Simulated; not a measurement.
# Au2Sn2Nd2, PBE: a self-consistent calculation at fixed positions

Program: an electronic-structure code (development build), plane waves with its own PAW datasets. The cell is a known structure type with other elements put in, at an estimated volume. It was generated, and needn't be a real material.

## Input

Lengths are in Å, energies in eV and positions fractional. Keys for the starting density, mixing and convergence are left out.

```yaml
crystal:
  lattice:
    - [4.68658, 0.0, 0.0]
    - [-2.34329, 4.0587, 0.0]
    - [0.0, 0.0, 7.349614]
  atoms:
    - { symbol: Au, position: [0.6667, 0.3333, 0.30797] }
    - { symbol: Au, position: [0.3334, 0.6667, 0.80797] }
    - { symbol: Sn, position: [0.6667, 0.3333, 0.72] }
    - { symbol: Sn, position: [0.3334, 0.6667, 0.22] }
    - { symbol: Nd, position: [0.0, 0.0, 0.0] }
    - { symbol: Nd, position: [0.0, 0.0, 0.5] }
kpoints:
  mp_grid: { grid: [5, 5, 3], shift: [0.0, 0.0, 0.0] }
magnetization:
  spin_polarized: false
scf:
  occupations: { method: fermi_dirac, width: 0.0309 }
  lower_state_search: "off"
hamiltonian:
  pseudopotentials: { kind: paw }
  xc: pbe
basis:
  ecutwfc: 420
```

## Result

- Free energy: -53009.7329 eV per cell, -8834.9555 eV per atom (its zero depends on the PAW datasets)
- Energy extrapolated to zero smearing: -53009.6378 eV per cell
- Valence electrons: 94
- k-points at the start of the run: 24
- Spin: not polarised

Electrons near each atom are the smooth valence density's integral over a sphere (radii in Å: Au 1.40, Sn 1.40, Nd 1.40). The spheres may overlap, only waves up to 11 Å⁻¹ are summed, and the values aren't ionic charges.

| Atom | Electrons |
|---|---|
| Au 1 | 17.96 |
| Au 2 | 17.96 |
| Sn 3 | 12.43 |
| Sn 4 | 12.43 |
| Nd 5 | 11.58 |
| Nd 6 | 11.58 |

Long-wave Fourier components of the smooth valence density, as its integral over the cell times exp(-iG·r), in electrons:

| h k l | d, Å | Re | Im |
|---|---|---|---|
| 0 1 0 | 4.059 | -6.80 | 0.00 |
| 1 0 0 | 4.059 | -6.82 | 0.01 |
| 1 -1 0 | 4.059 | -6.82 | 0.01 |
| 0 0 2 | 3.675 | -21.7 | 11.1 |
| 0 1 1 | 3.553 | -5.74 | 11.3 |
| 0 1 -1 | 3.553 | 5.74 | 11.3 |
| 1 0 1 | 3.553 | 5.74 | -11.3 |
| 1 0 -1 | 3.553 | -5.74 | -11.3 |
| 1 -1 1 | 3.553 | -5.74 | 11.3 |
| 1 -1 -1 | 3.553 | 5.74 | 11.3 |
| 0 1 2 | 2.724 | 26.3 | -4.30 |
| 0 1 -2 | 2.724 | 26.3 | 4.30 |
| 1 0 2 | 2.724 | 26.3 | -4.30 |
| 1 0 -2 | 2.724 | 26.3 | 4.30 |

This state isn't known to be the ground state.
